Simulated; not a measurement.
# K2YO6Re, r2SCAN: a self-consistent calculation at fixed positions

Program: an electronic-structure code (development build), plane waves with its own PAW datasets. The cell is a known structure type with other elements put in, at an estimated volume. It was generated, and needn't be a real material.

## Input

Lengths are in Å, energies in eV and positions fractional. Keys for the starting density, mixing and convergence are left out.

```yaml
crystal:
  lattice:
    - [0.0, 4.179828, 4.179828]
    - [4.179828, 0.0, 4.179828]
    - [4.179828, 4.179828, 0.0]
  atoms:
    - { symbol: K, position: [0.25, 0.25, 0.25] }
    - { symbol: K, position: [0.75, 0.75, 0.75] }
    - { symbol: "Y", position: [0.5, 0.5, 0.5] }
    - { symbol: O, position: [0.75, 0.25, 0.25] }
    - { symbol: O, position: [0.25, 0.75, 0.25] }
    - { symbol: O, position: [0.25, 0.75, 0.75] }
    - { symbol: O, position: [0.75, 0.25, 0.75] }
    - { symbol: O, position: [0.25, 0.25, 0.75] }
    - { symbol: O, position: [0.75, 0.75, 0.25] }
    - { symbol: Re, position: [0.0, 0.0, 0.0] }
kpoints:
  mp_grid: { grid: [4, 4, 4], shift: [0.0, 0.0, 0.0] }
magnetization:
  spin_polarized: false
scf:
  occupations: { method: fermi_dirac }
  lower_state_search: "off"
hamiltonian:
  pseudopotentials: { kind: paw }
  xc: r2scan
basis:
  ecutwfc: 500
```

## Result

- Free energy: -21241.6630 eV per cell, -2124.1663 eV per atom (its zero depends on the PAW datasets)
- Energy extrapolated to zero smearing: -21241.6581 eV per cell
- Valence electrons: 80
- k-points at the start of the run: 8
- Spin: not polarised

Electrons near each atom are the smooth valence density's integral over a sphere (radii in Å: K 1.40, Y 1.40, O 0.95, Re 1.40). The spheres may overlap, only waves up to 11 Å⁻¹ are summed, and the values aren't ionic charges.

| Atom | Electrons |
|---|---|
| K 1 | 7.86 |
| K 2 | 7.86 |
| Y 3 | 9.60 |
| O 4 | 5.65 |
| O 5 | 5.65 |
| O 6 | 5.65 |
| O 7 | 5.65 |
| O 8 | 5.65 |
| O 9 | 5.65 |
| Re 10 | 13.30 |

Long-wave Fourier components of the smooth valence density, as its integral over the cell times exp(-iG·r), in electrons:

| h k l | d, Å | Re | Im |
|---|---|---|---|
| 0 0 1 | 4.826 | 3.36 | 0.00 |
| 0 1 0 | 4.826 | 3.36 | 0.00 |
| 1 0 0 | 4.826 | 3.36 | 0.00 |
| 1 1 1 | 4.826 | 3.36 | 0.00 |
| 0 1 1 | 4.180 | 15.1 | 0.00 |
| 1 0 1 | 4.180 | 15.1 | 0.00 |
| 1 1 0 | 4.180 | 15.1 | 0.00 |
| 0 1 -1 | 2.956 | 14.0 | 0.00 |
| 1 0 -1 | 2.956 | 14.0 | 0.00 |
| 1 1 2 | 2.956 | 14.0 | 0.00 |
| 1 2 1 | 2.956 | 14.0 | 0.00 |
| 1 -1 0 | 2.956 | 14.0 | 0.00 |
| 2 1 1 | 2.956 | 14.0 | 0.00 |
| 0 1 2 | 2.521 | 2.14 | 0.00 |

This state isn't known to be the ground state.
